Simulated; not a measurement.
# Tm9Fe, PBE: a self-consistent calculation at fixed positions

Program: an electronic-structure code (development build), plane waves with its own PAW datasets. The system is an isolated atom, molecule or cluster in a periodic box.

## Input

Lengths are in Å, energies in eV and positions fractional. Keys for the starting density, mixing and convergence are left out.

```yaml
crystal:
  lattice:
    - [12.803178, 0.0, 0.0]
    - [0.0, 12.650463, 0.0]
    - [0.0, 0.0, 12.758602]
  atoms:
    - { symbol: Tm, position: [0.573940015, 0.297598869, 0.540031528] }
    - { symbol: Tm, position: [0.70595084, 0.573337565, 0.448166405] }
    - { symbol: Tm, position: [0.679441324, 0.482089174, 0.703487217] }
    - { symbol: Tm, position: [0.553276048, 0.41017208, 0.295076507] }
    - { symbol: Tm, position: [0.342251332, 0.379222159, 0.460192366] }
    - { symbol: Tm, position: [0.417139933, 0.419958118, 0.704923493] }
    - { symbol: Tm, position: [0.29404916, 0.62311818, 0.572165313] }
    - { symbol: Fe, position: [0.507029526, 0.50785113, 0.524260775] }
    - { symbol: Tm, position: [0.469076777, 0.656886977, 0.369771246] }
    - { symbol: Tm, position: [0.546740853, 0.702401131, 0.618350567] }
kpoints:
  mp_grid: { grid: [1, 1, 1], shift: [0.0, 0.0, 0.0] }
magnetization:
  spin_polarized: false
scf:
  occupations: { method: gaussian, width: 0.1067 }
  lower_state_search: "off"
hamiltonian:
  pseudopotentials: { kind: paw }
  xc: pbe
total_charge: 1
basis:
  ecutwfc: 420
```

## Result

- Free energy: -120671.1146 eV per cell, -12067.1115 eV per atom (its zero depends on the PAW datasets)
- Energy extrapolated to zero smearing: -120670.6184 eV per cell
- Valence electrons: 222
- k-points at the start of the run: 1
- Spin: not polarised

Electrons near each atom are the smooth valence density's integral over a sphere (radii in Å: Tm 1.40, Fe 1.40). The spheres may overlap, only waves up to 11 Å⁻¹ are summed, and the values aren't ionic charges.

| Atom | Electrons |
|---|---|
| Tm 1 | 20.90 |
| Tm 2 | 20.87 |
| Tm 3 | 20.84 |
| Tm 4 | 20.84 |
| Tm 5 | 20.90 |
| Tm 6 | 20.90 |
| Tm 7 | 20.84 |
| Fe 8 | 15.65 |
| Tm 9 | 20.89 |
| Tm 10 | 20.88 |

Long-wave Fourier components of the smooth valence density, as its integral over the cell times exp(-iG·r), in electrons:

| h k l | d, Å | Re | Im |
|---|---|---|---|
| 1 0 0 | 12.803 | -153 | 10.6 |
| 0 0 1 | 12.759 | -151 | 25.2 |
| 0 1 0 | 12.650 | -154 | 4.34 |
| 1 0 1 | 9.037 | 100 | -10.8 |
| 1 0 -1 | 9.037 | 101 | 10.9 |
| 1 1 0 | 8.999 | 101 | -7.11 |
| 1 -1 0 | 8.999 | 100 | -12.3 |
| 0 1 1 | 8.983 | 97.3 | -27.2 |
| 0 1 -1 | 8.983 | 101 | 7.90 |
| 1 1 1 | 7.354 | -62.8 | 8.36 |
| 1 1 -1 | 7.354 | -59.1 | -5.52 |
| 1 -1 1 | 7.354 | -63.6 | 1.45 |
| 1 -1 -1 | 7.354 | -60.7 | -6.26 |
| 2 0 0 | 6.402 | 34.3 | -13.5 |

This state isn't known to be the ground state.
